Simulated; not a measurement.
# CsHgN3O6, PBE: a self-consistent calculation at fixed positions

Program: an electronic-structure code (development build), plane waves with its own PAW datasets. The cell is strained, with displaced atoms. It was generated, and needn't be a real material.

## Input

Lengths are in Å, energies in eV and positions fractional. Keys for the starting density, mixing and convergence are left out.

```yaml
crystal:
  lattice:
    - [5.442867, -0.043407, 0.064887]
    - [-0.043407, 5.502479, 0.076732]
    - [0.064887, 0.076732, 5.626377]
  atoms:
    - { symbol: Cs, position: [0.000562, 0.998596, 0.005577] }
    - { symbol: Hg, position: [0.490632, 0.493724, 0.509539] }
    - { symbol: "N", position: [0.995538, 0.506439, 0.498608] }
    - { symbol: "N", position: [0.497836, 0.995778, 0.501018] }
    - { symbol: "N", position: [0.515198, 0.498718, 0.004279] }
    - { symbol: O, position: [0.998946, 0.250324, 0.504033] }
    - { symbol: O, position: [0.996284, 0.75233, 0.497542] }
    - { symbol: O, position: [0.507685, 0.99258, 0.239537] }
    - { symbol: O, position: [0.491428, 0.994117, 0.761525] }
    - { symbol: O, position: [0.22727, 0.509103, 0.003558] }
    - { symbol: O, position: [0.754039, 0.509659, 0.001931] }
kpoints:
  mp_grid: { grid: [4, 3, 3], shift: [0.0, 0.0, 0.0] }
magnetization:
  spin_polarized: false
scf:
  occupations: { method: fermi_dirac, width: 0.0184 }
  lower_state_search: "off"
hamiltonian:
  pseudopotentials: { kind: paw }
  xc: pbe
basis:
  ecutwfc: 420
```

## Result

- Free energy: -24017.0915 eV per cell, -2183.3720 eV per atom (its zero depends on the PAW datasets)
- Energy extrapolated to zero smearing: -24017.0781 eV per cell
- Valence electrons: 80
- k-points at the start of the run: 19
- Spin: not polarised

Electrons near each atom are the smooth valence density's integral over a sphere (radii in Å: Cs 1.40, Hg 1.40, N 1.02, O 0.95). The spheres may overlap, only waves up to 11 Å⁻¹ are summed, and the values aren't ionic charges.

| Atom | Electrons |
|---|---|
| Cs 1 | 6.72 |
| Hg 2 | 18.47 |
| N 3 | 5.14 |
| N 4 | 4.80 |
| N 5 | 5.05 |
| O 6 | 5.53 |
| O 7 | 5.61 |
| O 8 | 5.47 |
| O 9 | 5.47 |
| O 10 | 5.38 |
| O 11 | 5.71 |

Long-wave Fourier components of the smooth valence density, as its integral over the cell times exp(-iG·r), in electrons:

| h k l | d, Å | Re | Im |
|---|---|---|---|
| 0 0 1 | 5.624 | -14.3 | 0.53 |
| 0 1 0 | 5.500 | -15.0 | 0.69 |
| 1 0 0 | 5.441 | -14.2 | -0.48 |
| 0 1 1 | 3.988 | 6.99 | 0.24 |
| 1 0 1 | 3.958 | 6.77 | -0.02 |
| 1 -1 0 | 3.900 | 5.25 | -0.01 |
| 0 1 -1 | 3.878 | 6.19 | 1.66 |
| 1 0 -1 | 3.865 | 5.56 | 1.91 |
| 1 1 0 | 3.837 | 4.87 | 0.73 |
| 1 1 1 | 3.224 | -0.80 | -0.73 |
| 1 -1 -1 | 3.209 | -1.90 | -1.07 |
| 1 -1 1 | 3.201 | -1.24 | 0.12 |
| 1 1 -1 | 3.117 | -2.03 | -1.95 |
| 0 0 2 | 2.812 | 31.1 | -2.04 |

This state isn't known to be the ground state.
